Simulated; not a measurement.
# TbSn6Mn6, PBE: a self-consistent calculation at fixed positions

Program: an electronic-structure code (development build), plane waves with its own PAW datasets. The cell matches entry 1537665 of the Crystallography Open Database, at 0.977 times its volume per atom.

## Input

Lengths are in Å, energies in eV and positions fractional. Keys for the starting density, mixing and convergence are left out.

```yaml
crystal:
  lattice:
    - [2.743334, 4.751593, 0.0]
    - [-2.743334, 4.751593, 0.0]
    - [0.0, 0.0, 8.952297]
  atoms:
    - { symbol: Tb, position: [0.0, 0.0, 0.0] }
    - { symbol: Sn, position: [0.3333, 0.3334, 0.5] }
    - { symbol: Sn, position: [0.6666, 0.6667, 0.5] }
    - { symbol: Sn, position: [0.3333, 0.3334, 0.0] }
    - { symbol: Sn, position: [0.6666, 0.6667, 0.0] }
    - { symbol: Sn, position: [0.0, 0.0, 0.6624] }
    - { symbol: Sn, position: [0.0, 0.0, 0.3376] }
    - { symbol: Mn, position: [0.5, 0.5, 0.7525] }
    - { symbol: Mn, position: [0.5, 0.0, 0.7525] }
    - { symbol: Mn, position: [0.0, 0.5, 0.7525] }
    - { symbol: Mn, position: [0.0, 0.5, 0.2475] }
    - { symbol: Mn, position: [0.5, 0.0, 0.2475] }
    - { symbol: Mn, position: [0.5, 0.5, 0.2475] }
kpoints:
  mp_grid: { grid: [4, 4, 2], shift: [0.0, 0.0, 0.0] }
magnetization:
  spin_polarized: false
scf:
  occupations: { method: fermi_dirac }
  lower_state_search: "off"
hamiltonian:
  pseudopotentials: { kind: paw }
  xc: pbe
basis:
  ecutwfc: 420
```

## Result

- Free energy: -69475.7933 eV per cell, -5344.2918 eV per atom (its zero depends on the PAW datasets)
- Energy extrapolated to zero smearing: -69475.0057 eV per cell
- Valence electrons: 193
- k-points at the start of the run: 14
- Spin: not polarised

Electrons near each atom are the smooth valence density's integral over a sphere (radii in Å: Tb 1.40, Sn 1.40, Mn 1.40). The spheres may overlap, only waves up to 11 Å⁻¹ are summed, and the values aren't ionic charges.

| Atom | Electrons |
|---|---|
| Tb 1 | 16.94 |
| Sn 2 | 12.36 |
| Sn 3 | 12.36 |
| Sn 4 | 12.50 |
| Sn 5 | 12.50 |
| Sn 6 | 12.35 |
| Sn 7 | 12.35 |
| Mn 8 | 14.52 |
| Mn 9 | 14.52 |
| Mn 10 | 14.52 |
| Mn 11 | 14.52 |
| Mn 12 | 14.52 |
| Mn 13 | 14.52 |

Long-wave Fourier components of the smooth valence density, as its integral over the cell times exp(-iG·r), in electrons:

| h k l | d, Å | Re | Im |
|---|---|---|---|
| 0 0 1 | 8.952 | 5.51 | 0.00 |
| 0 1 0 | 4.752 | -10.4 | 0.01 |
| 1 0 0 | 4.752 | -10.4 | -0.01 |
| 1 1 0 | 4.752 | -10.4 | 0.00 |
| 0 0 2 | 4.476 | -27.8 | 0.00 |
| 0 1 1 | 4.197 | 3.15 | 0.00 |
| 0 1 -1 | 4.197 | 3.15 | 0.00 |
| 1 0 1 | 4.197 | 3.15 | 0.00 |
| 1 0 -1 | 4.197 | 3.15 | 0.00 |
| 1 1 1 | 4.197 | 3.15 | 0.00 |
| 1 1 -1 | 4.197 | 3.15 | 0.00 |
| 0 1 2 | 3.258 | 8.89 | 0.01 |
| 0 1 -2 | 3.258 | 8.89 | 0.01 |
| 1 0 2 | 3.258 | 8.89 | -0.01 |

This state isn't known to be the ground state.
